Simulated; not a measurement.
# Cu2N6, PBE0: a self-consistent calculation at fixed positions

Program: an electronic-structure code (development build), plane waves with its own PAW datasets. The cell is a known structure type with other elements put in, at an estimated volume. It was generated, and needn't be a real material.

## Input

Lengths are in Å, energies in eV and positions fractional. Keys for the starting density, mixing and convergence are left out.

```yaml
crystal:
  lattice:
    - [4.308937, 0.0, 0.0]
    - [1.060305, 4.159736, 0.0]
    - [0.731842, 1.331082, 4.069259]
  atoms:
    - { symbol: Cu, position: [0.301, 0.378, 0.369] }
    - { symbol: Cu, position: [0.699, 0.622, 0.631] }
    - { symbol: "N", position: [0.003, 0.2, 0.996] }
    - { symbol: "N", position: [0.997, 0.8, 0.004] }
    - { symbol: "N", position: [0.138, 0.814, 0.583] }
    - { symbol: "N", position: [0.862, 0.186, 0.417] }
    - { symbol: "N", position: [0.407, 0.206, 0.909] }
    - { symbol: "N", position: [0.593, 0.794, 0.091] }
kpoints:
  mp_grid: { grid: [3, 3, 3], shift: [0, 0, 0] }
magnetization:
  spin_polarized: false
scf:
  occupations: { method: fermi_dirac }
hamiltonian:
  pseudopotentials: { kind: paw }
  xc: pbe0
basis:
  ecutwfc: 420
```

## Result

The hybrid ran on the mesh above. Its free energy and density were then corrected to a 4×5×5 mesh, by adding the change that a PBE run showed between the two meshes.

- Free energy: -15534.1844 eV per cell, -1941.7730 eV per atom (its zero depends on the PAW datasets)
- Valence electrons: 68
- k-points at the start of the run: 14
- Spin: not polarised

Electrons near each atom are the smooth valence density's integral over a sphere (radii in Å: Cu 1.40, N 1.02). The spheres may overlap, only waves up to 11 Å⁻¹ are summed, and the values aren't ionic charges.

| Atom | Electrons |
|---|---|
| Cu 1 | 18.49 |
| Cu 2 | 18.49 |
| N 3 | 4.59 |
| N 4 | 4.59 |
| N 5 | 4.53 |
| N 6 | 4.53 |
| N 7 | 4.60 |
| N 8 | 4.60 |

Long-wave Fourier components of the smooth valence density, as its integral over the cell times exp(-iG·r), in electrons:

| h k l | d, Å | Re | Im |
|---|---|---|---|
| 1 0 0 | 4.157 | -4.04 | 0.00 |
| 0 0 1 | 4.069 | -14.5 | 0.00 |
| 0 1 0 | 3.954 | -15.9 | 0.00 |
| 0 1 1 | 3.416 | 1.42 | 0.00 |
| 1 1 0 | 3.212 | -9.69 | 0.00 |
| 1 0 1 | 3.054 | -11.6 | 0.00 |
| 1 1 1 | 3.048 | 17.4 | 0.00 |
| 1 0 -1 | 2.781 | 19.8 | 0.00 |
| 1 -1 0 | 2.610 | 24.9 | 0.00 |
| 0 1 -1 | 2.477 | 26.7 | 0.00 |
| 1 -1 -1 | 2.360 | -24.1 | 0.00 |
| 1 1 -1 | 2.198 | -12.2 | 0.00 |
| 0 1 2 | 2.093 | 27.4 | 0.00 |
| 2 0 0 | 2.079 | -13.8 | 0.00 |

This state isn't known to be the ground state.
